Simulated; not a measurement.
# NaRhZr2F11, RPBE: a self-consistent calculation at fixed positions

Program: an electronic-structure code (development build), plane waves with its own PAW datasets. The cell is a known structure type with other elements put in, at an estimated volume. It was generated, and needn't be a real material.

## Input

Lengths are in Å, energies in eV and positions fractional. Keys for the starting density, mixing and convergence are left out.

```yaml
crystal:
  lattice:
    - [4.56648079, 3.38557305, 0.0]
    - [4.56648079, -3.38557305, 0.0]
    - [3.45418384, 0.0, -7.00131405]
  atoms:
    - { symbol: Na, position: [0.0, 0.0, 0.0] }
    - { symbol: Rh, position: [0.0, 0.0, 0.5] }
    - { symbol: Zr, position: [0.5049, 0.5049, 0.76426] }
    - { symbol: Zr, position: [0.4951, 0.4951, 0.23574] }
    - { symbol: F, position: [0.5, 0.5, 0.5] }
    - { symbol: F, position: [0.3292, 0.6708, 0.0] }
    - { symbol: F, position: [0.6708, 0.3292, 0.0] }
    - { symbol: F, position: [0.2479, 0.2479, 0.3506] }
    - { symbol: F, position: [0.7521, 0.7521, 0.6494] }
    - { symbol: F, position: [0.2668, 0.2668, 0.8905] }
    - { symbol: F, position: [0.7332, 0.7332, 0.1095] }
    - { symbol: F, position: [0.222, 0.8088, 0.6876] }
    - { symbol: F, position: [0.1912, 0.778, 0.3124] }
    - { symbol: F, position: [0.778, 0.1912, 0.3124] }
    - { symbol: F, position: [0.8088, 0.222, 0.6876] }
kpoints:
  mp_grid: { grid: [4, 4, 3], shift: [0.5, 0.5, 0.0] }
magnetization:
  spin_polarized: false
scf:
  occupations: { method: fermi_dirac }
  lower_state_search: "off"
hamiltonian:
  pseudopotentials: { kind: paw }
  xc: rpbe
basis:
  ecutwfc: 420
```

## Result

- Free energy: -25210.6666 eV per cell, -1680.7111 eV per atom (its zero depends on the PAW datasets)
- Energy extrapolated to zero smearing: -25210.5741 eV per cell
- Valence electrons: 127
- k-points at the start of the run: 16
- Spin: not polarised

Electrons near each atom are the smooth valence density's integral over a sphere (radii in Å: Na 1.40, Rh 1.40, Zr 1.40, F 0.96). The spheres may overlap, only waves up to 11 Å⁻¹ are summed, and the values aren't ionic charges.

| Atom | Electrons |
|---|---|
| Na 1 | 8.39 |
| Rh 2 | 16.26 |
| Zr 3 | 10.38 |
| Zr 4 | 10.38 |
| F 5 | 6.79 |
| F 6 | 6.78 |
| F 7 | 6.78 |
| F 8 | 6.76 |
| F 9 | 6.76 |
| F 10 | 6.76 |
| F 11 | 6.76 |
| F 12 | 6.75 |
| F 13 | 6.75 |
| F 14 | 6.75 |
| F 15 | 6.75 |

Long-wave Fourier components of the smooth valence density, as its integral over the cell times exp(-iG·r), in electrons:

| h k l | d, Å | Re | Im |
|---|---|---|---|
| 0 0 1 | 7.001 | -6.33 | 0.00 |
| 0 1 0 | 5.219 | -2.53 | 0.00 |
| 1 0 0 | 5.219 | -2.53 | 0.00 |
| 0 1 1 | 4.898 | -13.3 | 0.00 |
| 1 0 1 | 4.898 | -13.3 | 0.00 |
| 1 1 1 | 4.510 | -6.22 | 0.00 |
| 1 1 0 | 4.095 | 53.7 | 0.00 |
| 0 1 -1 | 3.713 | -7.69 | 0.00 |
| 1 0 -1 | 3.713 | -7.69 | 0.00 |
| 1 1 2 | 3.546 | 3.06 | 0.00 |
| 0 0 2 | 3.501 | 5.39 | 0.00 |
| 1 -1 0 | 3.386 | 34.4 | 0.00 |
| 0 1 2 | 3.381 | 37.2 | 0.00 |
| 1 0 2 | 3.381 | 37.2 | 0.00 |

This state isn't known to be the ground state.
